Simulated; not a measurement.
# Dy2Si2O7, a composed functional: a self-consistent calculation at fixed positions

Program: an electronic-structure code (development build), plane waves with its own PAW datasets. The cell is a known structure type with other elements put in, at an estimated volume. It was generated, and needn't be a real material.

## Input

Lengths are in Å, energies in eV and positions fractional. Keys for the starting density, mixing and convergence are left out.

```yaml
crystal:
  lattice:
    - [3.442071, 4.491088, 0.0]
    - [3.442071, -4.491088, 0.0]
    - [0.999365, 0.0, -4.653699]
  atoms:
    - { symbol: Dy, position: [0.30687, 0.69313, 0.0] }
    - { symbol: Dy, position: [0.69313, 0.30687, 0.0] }
    - { symbol: Si, position: [0.2189, 0.2189, 0.5875] }
    - { symbol: Si, position: [0.7811, 0.7811, 0.4125] }
    - { symbol: O, position: [0.0, 0.0, 0.5] }
    - { symbol: O, position: [0.3831, 0.3831, 0.2849] }
    - { symbol: O, position: [0.6169, 0.6169, 0.7151] }
    - { symbol: O, position: [0.3865, 0.0857, 0.7803] }
    - { symbol: O, position: [0.9143, 0.6135, 0.2197] }
    - { symbol: O, position: [0.6135, 0.9143, 0.2197] }
    - { symbol: O, position: [0.0857, 0.3865, 0.7803] }
kpoints:
  mp_grid: { grid: [4, 4, 4], shift: [0.5, 0.5, 0.5] }
magnetization:
  spin_polarized: false
scf:
  occupations: { method: fermi_dirac }
  lower_state_search: standard
hamiltonian:
  pseudopotentials: { kind: paw }
  xc: { exchange: r2scan, correlation: pbe }
basis:
  ecutwfc: 500
```

## Result

- Free energy: -26501.5346 eV per cell, -2409.2304 eV per atom (its zero depends on the PAW datasets)
- Energy extrapolated to zero smearing: -26501.2763 eV per cell
- Valence electrons: 90
- k-points at the start of the run: 20
- Spin: not polarised

Electrons near each atom are the smooth valence density's integral over a sphere (radii in Å: Dy 1.40, Si 1.40, O 0.95). The spheres may overlap, only waves up to 11 Å⁻¹ are summed, and the values aren't ionic charges.

| Atom | Electrons |
|---|---|
| Dy 1 | 17.88 |
| Dy 2 | 17.88 |
| Si 3 | 6.90 |
| Si 4 | 6.90 |
| O 5 | 6.00 |
| O 6 | 5.92 |
| O 7 | 5.92 |
| O 8 | 5.89 |
| O 9 | 5.89 |
| O 10 | 5.89 |
| O 11 | 5.89 |

Long-wave Fourier components of the smooth valence density, as the integral over the cell of the density times exp(-iG·r), in electrons:

| h k l | d, Å | Re | Im |
|---|---|---|---|
| 0 1 0 | 5.386 | -12.3 | 0.00 |
| 1 0 0 | 5.386 | -12.3 | 0.00 |
| 0 0 1 | 4.654 | 24.5 | 0.00 |
| 1 -1 0 | 4.491 | -10.1 | 0.00 |
| 0 1 1 | 3.857 | -7.28 | 0.00 |
| 1 0 1 | 3.857 | -7.28 | 0.00 |
| 1 1 0 | 3.365 | 11.3 | 0.00 |
| 0 1 -1 | 3.261 | -18.5 | 0.00 |
| 1 0 -1 | 3.261 | -18.5 | 0.00 |
| 1 -1 1 | 3.232 | -29.7 | 0.00 |
| 1 -1 -1 | 3.232 | -29.7 | 0.00 |
| 1 1 1 | 3.048 | 31.1 | 0.00 |
| 1 -2 0 | 2.736 | 17.3 | 0.00 |
| 2 -1 0 | 2.736 | 17.3 | 0.00 |

This state isn't known to be the ground state. Spin polarisation was switched off, and a magnetic state may lie much lower.
